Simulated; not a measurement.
# NaGdS2, a composed functional: a self-consistent calculation at fixed positions

Program: an electronic-structure code (development build), plane waves with its own PAW datasets. The cell matches entry 2019540 of the Crystallography Open Database, at 1.007 times its volume per atom.

## Input

Lengths are in Å, energies in eV and positions fractional. Keys for the starting density, mixing and convergence are left out.

```yaml
crystal:
  lattice:
    - [2.011652, 3.484281, 0.0]
    - [-2.011652, 3.484281, 0.0]
    - [-2.011652, 1.161424, 6.64169]
  atoms:
    - { symbol: Na, position: [0.0, 0.0, 0.0] }
    - { symbol: Gd, position: [0.5, 0.0, 0.5] }
    - { symbol: S, position: [0.24332, 0.51336, 0.72996] }
    - { symbol: S, position: [0.75668, 0.48664, 0.27004] }
kpoints:
  mp_grid: { grid: [5, 6, 3], shift: [0.0, 0.0, 0.5] }
magnetization:
  spin_polarized: false
scf:
  occupations: { method: gaussian, width: 0.0279 }
  lower_state_search: "off"
hamiltonian:
  pseudopotentials: { kind: paw }
  xc: { exchange: { slater: 0.18, rpbe: 0.82 }, correlation: lyp }
basis:
  ecutwfc: 420
```

## Result

- Free energy: -12561.1313 eV per cell, -3140.2828 eV per atom (its zero depends on the PAW datasets)
- Energy extrapolated to zero smearing: -12561.1295 eV per cell
- Valence electrons: 39
- k-points at the start of the run: 46
- Spin: not polarised

Electrons near each atom are the smooth valence density's integral over a sphere (radii in Å: Na 1.40, Gd 1.40, S 1.32). The spheres may overlap, only waves up to 11 Å⁻¹ are summed, and the values aren't ionic charges.

| Atom | Electrons |
|---|---|
| Na 1 | 8.25 |
| Gd 2 | 15.81 |
| S 3 | 5.38 |
| S 4 | 5.38 |

Long-wave Fourier components of the smooth valence density, as its integral over the cell times exp(-iG·r), in electrons:

| h k l | d, Å | Re | Im |
|---|---|---|---|
| 0 0 1 | 6.642 | -8.73 | 0.00 |
| 1 1 0 | 3.432 | -4.34 | 0.00 |
| 0 1 1 | 3.432 | -4.34 | 0.00 |
| 1 0 0 | 3.432 | -4.34 | 0.00 |
| 0 0 2 | 3.321 | 12.2 | 0.00 |
| 1 1 1 | 3.289 | 11.9 | 0.00 |
| 0 1 0 | 3.289 | 11.9 | 0.00 |
| 1 0 -1 | 3.289 | 11.9 | 0.00 |
| 1 1 -1 | 2.855 | 21.4 | 0.00 |
| 0 1 2 | 2.855 | 21.4 | 0.00 |
| 1 0 1 | 2.855 | 21.4 | 0.00 |
| 0 1 -1 | 2.623 | -2.11 | 0.00 |
| 1 1 2 | 2.623 | -2.11 | 0.00 |
| 1 0 -2 | 2.623 | -2.11 | 0.00 |

A later search on this cell and these settings reached a state 1.2 meV per atom lower, so the state above isn't the ground state.
